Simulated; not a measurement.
# Sb3Ho, r2SCAN: a self-consistent calculation at fixed positions

Program: an electronic-structure code (development build), plane waves with its own PAW datasets. The system is an isolated atom, molecule or cluster in a periodic box.

## Input

Lengths are in Å, energies in eV and positions fractional. Keys for the starting density, mixing and convergence are left out.

```yaml
crystal:
  lattice:
    - [13.796394, 0.0, 0.0]
    - [0.0, 13.796394, 0.0]
    - [0.0, 0.0, 13.796394]
  atoms:
    - { symbol: Sb, position: [0.5, 0.5, 0.5] }
    - { symbol: Ho, position: [0.5, 0.664860852, 0.664860852], spin: 4 }
    - { symbol: Sb, position: [0.664860852, 0.5, 0.664860852] }
    - { symbol: Sb, position: [0.664860852, 0.664860852, 0.5] }
kpoints:
  mp_grid: { grid: [1, 1, 1], shift: [0.0, 0.0, 0.0] }
magnetization:
  spin_polarized: true
scf:
  occupations: { method: gaussian, width: 0.0363 }
hamiltonian:
  pseudopotentials: { kind: paw }
  xc: r2scan
total_charge: -1
basis:
  ecutwfc: 500
```

## Result

- Free energy: -30828.3379 eV per cell, -7707.0845 eV per atom (its zero depends on the PAW datasets)
- Energy extrapolated to zero smearing: -30828.3277 eV per cell
- Valence electrons: 67
- k-points at the start of the run: 1 (the crystal's symmetry wasn't imposed)
- Spin: collinear
- Total spin moment of the cell: about 4.0 μB

Electrons near each atom are the smooth valence density's integral over a sphere (radii in Å: Sb 1.40, Ho 1.40). The spheres may overlap, only waves up to 11 Å⁻¹ are summed, and the values aren't ionic charges. The spin moments are the program's own, from other spheres that don't overlap.

| Atom | Electrons | Spin moment, μB |
|---|---|---|
| Sb 1 | 12.94 | 0.01 |
| Ho 2 | 18.79 | 3.50 |
| Sb 3 | 12.94 | -0.03 |
| Sb 4 | 12.94 | 0.01 |

Long-wave Fourier components of the smooth valence density, as its integral over the cell times exp(-iG·r), in electrons:

| h k l | d, Å | Re | Im |
|---|---|---|---|
| 0 0 1 | 13.796 | -47.6 | 30.2 |
| 0 1 0 | 13.796 | -47.6 | 30.1 |
| 1 0 0 | 13.796 | -50.2 | 25.5 |
| 0 1 1 | 9.755 | 19.5 | -41.9 |
| 0 1 -1 | 9.755 | 48.6 | 0.00 |
| 1 0 1 | 9.755 | 24.8 | -41.8 |
| 1 0 -1 | 9.755 | 46.0 | 4.54 |
| 1 1 0 | 9.755 | 24.8 | -41.9 |
| 1 -1 0 | 9.755 | 46.0 | 4.53 |
| 1 1 1 | 7.965 | 8.69 | 41.1 |
| 1 1 -1 | 7.965 | -40.3 | 12.1 |
| 1 -1 1 | 7.965 | -40.2 | 12.1 |
| 1 -1 -1 | 7.965 | -32.4 | -16.8 |
| 0 0 2 | 6.898 | 11.5 | -28.2 |

This state isn't known to be the ground state.
